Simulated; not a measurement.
# Si4Yb2Fe8, a composed functional: a self-consistent calculation at fixed positions

Program: an electronic-structure code (development build), plane waves with its own PAW datasets. The cell is a known structure type with other elements put in, at an estimated volume. It was generated, and needn't be a real material.

## Input

Lengths are in Å, energies in eV and positions fractional. Keys for the starting density, mixing and convergence are left out.

```yaml
crystal:
  lattice:
    - [7.159296, 0.0, 0.0]
    - [0.0, 7.159296, 0.0]
    - [0.0, 0.0, 3.839607]
  atoms:
    - { symbol: Si, position: [0.2146, 0.7854, 0.0] }
    - { symbol: Si, position: [0.7146, 0.7146, 0.5] }
    - { symbol: Si, position: [0.7854, 0.2146, 0.0] }
    - { symbol: Si, position: [0.2854, 0.2854, 0.5] }
    - { symbol: Yb, position: [0.0, 0.0, 0.5] }
    - { symbol: Yb, position: [0.5, 0.5, 0.0] }
    - { symbol: Fe, position: [0.092, 0.358, 0.0] }
    - { symbol: Fe, position: [0.142, 0.592, 0.5] }
    - { symbol: Fe, position: [0.908, 0.642, 0.0] }
    - { symbol: Fe, position: [0.858, 0.408, 0.5] }
    - { symbol: Fe, position: [0.592, 0.142, 0.5] }
    - { symbol: Fe, position: [0.642, 0.908, 0.0] }
    - { symbol: Fe, position: [0.408, 0.858, 0.5] }
    - { symbol: Fe, position: [0.358, 0.092, 0.0] }
kpoints:
  mp_grid: { grid: [3, 3, 5], shift: [0.0, 0.0, 0.0] }
magnetization:
  spin_polarized: false
scf:
  occupations: { method: fermi_dirac }
  lower_state_search: "off"
hamiltonian:
  pseudopotentials: { kind: paw }
  xc:
    exchange: { pbe: { weight: 1.0, kappa: 1.261, mu: 0.1711 } }
    correlation: pbesol
basis:
  ecutwfc: 420
```

## Result

- Free energy: -65783.1633 eV per cell, -4698.7974 eV per atom (its zero depends on the PAW datasets)
- Energy extrapolated to zero smearing: -65782.7148 eV per cell
- Valence electrons: 192
- k-points at the start of the run: 9
- Spin: not polarised

Electrons near each atom are the smooth valence density's integral over a sphere (radii in Å: Si 1.40, Yb 1.40, Fe 1.40). The spheres may overlap, only waves up to 11 Å⁻¹ are summed, and the values aren't ionic charges.

| Atom | Electrons |
|---|---|
| Si 1 | 3.74 |
| Si 2 | 3.74 |
| Si 3 | 3.74 |
| Si 4 | 3.74 |
| Yb 5 | 22.15 |
| Yb 6 | 22.15 |
| Fe 7 | 15.99 |
| Fe 8 | 15.99 |
| Fe 9 | 15.99 |
| Fe 10 | 15.99 |
| Fe 11 | 15.99 |
| Fe 12 | 15.99 |
| Fe 13 | 15.99 |
| Fe 14 | 15.99 |

Long-wave Fourier components of the smooth valence density, as its integral over the cell times exp(-iG·r), in electrons:

| h k l | d, Å | Re | Im |
|---|---|---|---|
| 1 1 0 | 5.062 | -17.6 | 0.00 |
| 1 -1 0 | 5.062 | -17.6 | 0.00 |
| 0 2 0 | 3.580 | 39.7 | 0.00 |
| 2 0 0 | 3.580 | 39.7 | 0.00 |
| 0 1 1 | 3.384 | -23.5 | 0.00 |
| 0 1 -1 | 3.384 | -23.5 | 0.00 |
| 1 0 1 | 3.384 | -23.5 | 0.00 |
| 1 0 -1 | 3.384 | -23.5 | 0.00 |
| 1 2 0 | 3.202 | -6.34 | 0.00 |
| 1 -2 0 | 3.202 | 6.34 | 0.00 |
| 2 1 0 | 3.202 | -6.34 | 0.00 |
| 2 -1 0 | 3.202 | 6.34 | 0.00 |
| 1 1 1 | 3.059 | -35.1 | 0.00 |
| 1 1 -1 | 3.059 | -35.1 | 0.00 |

This state isn't known to be the ground state.
